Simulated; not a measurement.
# Sc4Ni7Ga4, PBE: a self-consistent calculation at fixed positions

Program: an electronic-structure code (development build), plane waves with its own PAW datasets. The cell is a crystal's, with a point defect. It was generated, and needn't be a real material.

## Input

Lengths are in Å, energies in eV and positions fractional. Keys for the starting density, mixing and convergence are left out.

```yaml
crystal:
  lattice:
    - [-2.997582, 0.003235, 3.008048]
    - [2.998858, -6.030144, 3.002853]
    - [2.995042, 6.032799, 3.011979]
  atoms:
    - { symbol: Sc, position: [0.072109, 0.286943, 0.753649] }
    - { symbol: Sc, position: [0.967343, 0.765893, 0.280284] }
    - { symbol: Sc, position: [0.479987, 0.28392, 0.257171] }
    - { symbol: Sc, position: [0.485741, 0.754241, 0.738773] }
    - { symbol: Ni, position: [0.996506, 0.145705, 0.377266] }
    - { symbol: Ni, position: [0.49412, 0.122129, 0.856997] }
    - { symbol: Ni, position: [0.454031, 0.617005, 0.406436] }
    - { symbol: Ni, position: [0.99149, 0.370343, 0.132681] }
    - { symbol: Ni, position: [0.975513, 0.903154, 0.615899] }
    - { symbol: Ni, position: [0.529667, 0.403984, 0.665045] }
    - { symbol: Ni, position: [0.551462, 0.885994, 0.109618] }
    - { symbol: Ga, position: [0.966723, 0.96004, 0.997297] }
    - { symbol: Ga, position: [0.968281, 0.488304, 0.510625] }
    - { symbol: Ga, position: [0.496444, 0.988966, 0.514984] }
    - { symbol: Ga, position: [0.507256, 0.516993, 0.022915] }
kpoints:
  mp_grid: { grid: [4, 3, 3], shift: [0.5, 0.0, 0.0] }
magnetization:
  spin_polarized: false
scf:
  occupations: { method: fermi_dirac }
  lower_state_search: "off"
hamiltonian:
  pseudopotentials: { kind: paw }
  xc: pbe
basis:
  ecutwfc: 420
```

## Result

- Free energy: -64559.0592 eV per cell, -4303.9373 eV per atom (its zero depends on the PAW datasets)
- Energy extrapolated to zero smearing: -64558.8983 eV per cell
- Valence electrons: 222
- k-points at the start of the run: 18
- Spin: not polarised

Electrons near each atom are the smooth valence density's integral over a sphere (radii in Å: Sc 1.40, Ni 1.38, Ga 1.40). The spheres may overlap, only waves up to 11 Å⁻¹ are summed, and the values aren't ionic charges.

| Atom | Electrons |
|---|---|
| Sc 1 | 9.92 |
| Sc 2 | 9.84 |
| Sc 3 | 9.94 |
| Sc 4 | 9.93 |
| Ni 5 | 17.69 |
| Ni 6 | 17.67 |
| Ni 7 | 17.95 |
| Ni 8 | 17.75 |
| Ni 9 | 17.86 |
| Ni 10 | 17.88 |
| Ni 11 | 17.87 |
| Ga 12 | 12.34 |
| Ga 13 | 12.42 |
| Ga 14 | 12.41 |
| Ga 15 | 12.23 |

Long-wave Fourier components of the smooth valence density, as the integral over the cell of the density times exp(-iG·r), in electrons:

| h k l | d, Å | Re | Im |
|---|---|---|---|
| 0 0 1 | 6.946 | -15.3 | -4.84 |
| 0 1 0 | 6.942 | 7.71 | -10.4 |
| 0 1 -1 | 6.032 | 3.26 | -15.3 |
| 1 0 0 | 4.247 | -15.4 | 7.34 |
| 0 1 1 | 4.246 | 13.7 | 1.21 |
| 0 1 -2 | 3.635 | -5.51 | 7.83 |
| 0 2 -1 | 3.633 | 4.28 | 6.90 |
| 1 0 1 | 3.629 | -10.3 | -13.5 |
| 1 1 0 | 3.626 | 7.44 | -7.87 |
| 1 -1 0 | 3.619 | 17.2 | 19.8 |
| 1 0 -1 | 3.617 | -15.1 | 22.5 |
| 1 -1 1 | 3.475 | 16.6 | 8.73 |
| 0 0 2 | 3.473 | 9.47 | -16.8 |
| 0 2 0 | 3.471 | 20.3 | 26.5 |

This state isn't known to be the ground state. Spin polarisation was switched off, and a magnetic state may lie much lower.
